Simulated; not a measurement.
# N2Ti2I2, PBE: a self-consistent calculation at fixed positions

Program: an electronic-structure code (development build), plane waves with its own PAW datasets. The cell is disordered. It was generated, and needn't be a real material.

## Input

Lengths are in Å, energies in eV and positions fractional. Keys for the starting density, mixing and convergence are left out.

```yaml
crystal:
  lattice:
    - [6.08483, -0.343366, -0.585043]
    - [-0.299386, 4.783242, 0.080098]
    - [-1.458261, 0.539924, 4.620649]
  atoms:
    - { symbol: "N", position: [0.533803, 0.498047, 0.107128] }
    - { symbol: "N", position: [0.725468, 0.719497, 0.478332] }
    - { symbol: Ti, position: [0.672928, 0.187009, 0.663833], spin: 1.0 }
    - { symbol: Ti, position: [0.954397, 0.662109, 0.064879], spin: 1.0 }
    - { symbol: I, position: [0.409927, 0.98106, 0.069658] }
    - { symbol: I, position: [0.081656, 0.121172, 0.471276] }
kpoints:
  mp_grid: { grid: [3, 4, 4], shift: [0.0, 0.0, 0.0] }
magnetization:
  spin_polarized: true
scf:
  occupations: { method: tetrahedron }
hamiltonian:
  pseudopotentials: { kind: paw }
  xc: pbe
basis:
  ecutwfc: 420
```

## Result

- Free energy: -20785.5394 eV per cell, -3464.2566 eV per atom (its zero depends on the PAW datasets)
- Valence electrons: 68
- k-points at the start of the run: 26
- Spin: collinear
- Total spin moment of the cell: about 2.9 μB

Electrons near each atom are the smooth valence density's integral over a sphere (radii in Å: N 1.02, Ti 1.40, I 1.40). The spheres may overlap, only waves up to 11 Å⁻¹ are summed, and the values aren't ionic charges. The spin moments are the program's own, from other spheres that don't overlap.

| Atom | Electrons | Spin moment, μB |
|---|---|---|
| N 1 | 4.38 | -0.08 |
| N 2 | 4.43 | -0.23 |
| Ti 3 | 10.48 | 1.13 |
| Ti 4 | 10.47 | 1.31 |
| I 5 | 15.08 | -0.05 |
| I 6 | 15.12 | -0.03 |

Long-wave Fourier components of the smooth valence density, as its integral over the cell times exp(-iG·r), in electrons:

| h k l | d, Å | Re | Im |
|---|---|---|---|
| 1 0 0 | 5.614 | 0.30 | 2.54 |
| 0 1 0 | 4.731 | 16.5 | -4.19 |
| 0 0 1 | 4.455 | 1.78 | -6.78 |
| 1 0 -1 | 4.409 | -4.40 | -3.30 |
| 1 -1 0 | 3.747 | -1.96 | -12.0 |
| 1 -1 -1 | 3.519 | -14.1 | -8.04 |
| 1 1 0 | 3.501 | -6.18 | -8.48 |
| 0 1 1 | 3.432 | 2.96 | 15.6 |
| 0 1 -1 | 3.083 | -13.0 | 13.6 |
| 1 1 -1 | 2.995 | -3.77 | -1.37 |
| 1 0 1 | 2.978 | -17.1 | -5.67 |
| 2 0 -1 | 2.936 | 3.81 | 32.9 |
| 2 0 0 | 2.807 | 10.6 | -3.57 |
| 2 -1 -1 | 2.671 | -13.9 | 3.05 |

This state isn't known to be the ground state.
